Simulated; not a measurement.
# Cl7Zn2Rb3, r2SCAN: a self-consistent calculation at fixed positions

Program: an electronic-structure code (development build), plane waves with its own PAW datasets. The cell is a known structure type with other elements put in, then strained and with its atoms displaced. It was generated, and needn't be a real material.

## Input

Lengths are in Å, energies in eV and positions fractional. Keys for the starting density, mixing and convergence are left out.

```yaml
crystal:
  lattice:
    - [-0.150861, 5.079294, -0.02879]
    - [5.101567, -0.150861, -0.104641]
    - [2.746176, 2.538728, -13.235527]
  atoms:
    - { symbol: Cl, position: [0.001, 0.043313, 0.993093] }
    - { symbol: Zn, position: [0.363184, 0.419041, 0.220856] }
    - { symbol: Zn, position: [0.602389, 0.585586, 0.795053] }
    - { symbol: Cl, position: [0.63387, 0.085407, 0.802476] }
    - { symbol: Cl, position: [0.105571, 0.558011, 0.817269] }
    - { symbol: Cl, position: [0.385834, 0.843796, 0.170744] }
    - { symbol: Cl, position: [0.940929, 0.387911, 0.17649] }
    - { symbol: Cl, position: [0.283205, 0.261172, 0.396113] }
    - { symbol: Cl, position: [0.712736, 0.60234, 0.626284] }
    - { symbol: Rb, position: [0.503733, 0.532643, 0.001932] }
    - { symbol: Rb, position: [0.176246, 0.19116, 0.641988] }
    - { symbol: Rb, position: [0.854475, 0.817501, 0.339553] }
kpoints:
  mp_grid: { grid: [4, 4, 2], shift: [0.0, 0.5, 0.0] }
magnetization:
  spin_polarized: false
scf:
  occupations: { method: fermi_dirac }
  lower_state_search: "off"
hamiltonian:
  pseudopotentials: { kind: paw }
  xc: r2scan
basis:
  ecutwfc: 500
```

## Result

- Free energy: -24087.5514 eV per cell, -2007.2959 eV per atom (its zero depends on the PAW datasets)
- Energy extrapolated to zero smearing: -24087.5231 eV per cell
- Valence electrons: 100
- k-points at the start of the run: 16
- Spin: not polarised

Electrons near each atom are the smooth valence density's integral over a sphere (radii in Å: Cl 1.28, Zn 1.40, Rb 1.40). The spheres may overlap, only waves up to 11 Å⁻¹ are summed, and the values aren't ionic charges.

| Atom | Electrons |
|---|---|
| Cl 1 | 6.19 |
| Zn 2 | 11.32 |
| Zn 3 | 11.02 |
| Cl 4 | 6.23 |
| Cl 5 | 6.22 |
| Cl 6 | 6.31 |
| Cl 7 | 6.23 |
| Cl 8 | 6.23 |
| Cl 9 | 6.26 |
| Rb 10 | 7.48 |
| Rb 11 | 7.46 |
| Rb 12 | 7.45 |

Long-wave Fourier components of the smooth valence density, as its integral over the cell times exp(-iG·r), in electrons:

| h k l | d, Å | Re | Im |
|---|---|---|---|
| 0 0 1 | 13.160 | 12.1 | 0.72 |
| 0 0 2 | 6.580 | -24.8 | -0.23 |
| 0 1 1 | 5.038 | -9.27 | 1.82 |
| 1 0 1 | 4.993 | -19.1 | -1.85 |
| 1 0 0 | 4.968 | -9.20 | -3.12 |
| 0 1 0 | 4.960 | -19.6 | -2.08 |
| 0 1 2 | 4.485 | 8.05 | 0.95 |
| 1 0 2 | 4.416 | 2.09 | -0.54 |
| 0 0 3 | 4.387 | -3.50 | 0.16 |
| 1 0 -1 | 4.366 | 8.37 | 3.45 |
| 0 1 -1 | 4.326 | -0.71 | 4.92 |
| 0 1 3 | 3.738 | 15.4 | -5.17 |
| 1 -1 0 | 3.705 | 28.3 | 5.60 |
| 1 0 3 | 3.677 | 16.4 | 4.66 |

This state isn't known to be the ground state.
